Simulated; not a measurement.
# B4P2Fe9Ni, PBE: a self-consistent calculation at fixed positions

Program: an electronic-structure code (development build), plane waves with its own PAW datasets. The cell is a crystal's, with a point defect. It was generated, and needn't be a real material.

## Input

Lengths are in Å, energies in eV and positions fractional. Keys for the starting density, mixing and convergence are left out.

```yaml
crystal:
  lattice:
    - [0.124806, 5.350905, 0.043764]
    - [5.29113, 0.124806, -0.049421]
    - [2.75454, 2.696614, -5.02762]
  atoms:
    - { symbol: B, position: [0.879168, 0.378689, 0.001353] }
    - { symbol: B, position: [0.38109, 0.124798, 0.992379] }
    - { symbol: B, position: [0.122636, 0.620163, 0.001822] }
    - { symbol: B, position: [0.620905, 0.879339, 0.995935] }
    - { symbol: P, position: [0.254558, 0.241364, 0.492588] }
    - { symbol: P, position: [0.745834, 0.75587, 0.4986] }
    - { symbol: Fe, position: [0.007646, 0.999342, 0.000294] }
    - { symbol: Fe, position: [0.494671, 0.499095, 0.004912] }
    - { symbol: Fe, position: [0.810914, 0.306307, 0.722939] }
    - { symbol: Fe, position: [0.318239, 0.476431, 0.712844] }
    - { symbol: Fe, position: [0.473825, 0.974693, 0.71798] }
    - { symbol: Fe, position: [0.97036, 0.798665, 0.728247] }
    - { symbol: Fe, position: [0.690377, 0.532245, 0.28568] }
    - { symbol: Fe, position: [0.192917, 0.685384, 0.280357] }
    - { symbol: Ni, position: [0.033067, 0.205491, 0.272688] }
    - { symbol: Fe, position: [0.522199, 0.030722, 0.280329] }
kpoints:
  mp_grid: { grid: [4, 4, 4], shift: [0.0, 0.5, 0.0] }
magnetization:
  spin_polarized: false
scf:
  occupations: { method: fermi_dirac }
  lower_state_search: "off"
hamiltonian:
  pseudopotentials: { kind: paw }
  xc: pbe
basis:
  ecutwfc: 420
```

## Result

- Free energy: -48303.7951 eV per cell, -3018.9872 eV per atom (its zero depends on the PAW datasets)
- Energy extrapolated to zero smearing: -48303.4498 eV per cell
- Valence electrons: 184
- k-points at the start of the run: 32
- Spin: not polarised

Electrons near each atom are the smooth valence density's integral over a sphere (radii in Å: B 1.15, P 1.39, Fe 1.40, Ni 1.38). The spheres may overlap, only waves up to 11 Å⁻¹ are summed, and the values aren't ionic charges.

| Atom | Electrons |
|---|---|
| B 1 | 3.40 |
| B 2 | 3.45 |
| B 3 | 3.46 |
| B 4 | 3.45 |
| P 5 | 5.77 |
| P 6 | 5.68 |
| Fe 7 | 16.85 |
| Fe 8 | 16.93 |
| Fe 9 | 16.58 |
| Fe 10 | 16.57 |
| Fe 11 | 16.69 |
| Fe 12 | 16.62 |
| Fe 13 | 16.56 |
| Fe 14 | 16.62 |
| Ni 15 | 18.52 |
| Fe 16 | 16.70 |

Long-wave Fourier components of the smooth valence density, as its integral over the cell times exp(-iG·r), in electrons:

| h k l | d, Å | Re | Im |
|---|---|---|---|
| 0 0 1 | 5.024 | 9.24 | -2.56 |
| 1 0 0 | 4.753 | 0.77 | -2.02 |
| 0 1 1 | 4.715 | -1.87 | 0.93 |
| 1 0 1 | 4.686 | -0.29 | -2.54 |
| 0 1 0 | 4.641 | -1.43 | -2.16 |
| 1 1 1 | 3.851 | 0.43 | 1.84 |
| 1 -1 0 | 3.673 | 2.66 | 1.78 |
| 1 1 2 | 3.059 | 22.5 | 0.74 |
| 1 1 0 | 3.054 | 19.0 | -2.15 |
| 1 -1 -1 | 3.001 | 17.7 | 0.77 |
| 1 -1 1 | 2.930 | 23.4 | -2.11 |
| 1 0 -1 | 2.860 | 3.55 | 1.50 |
| 0 1 2 | 2.854 | -0.36 | 2.74 |
| 1 0 2 | 2.817 | -4.02 | 1.37 |

This state isn't known to be the ground state.
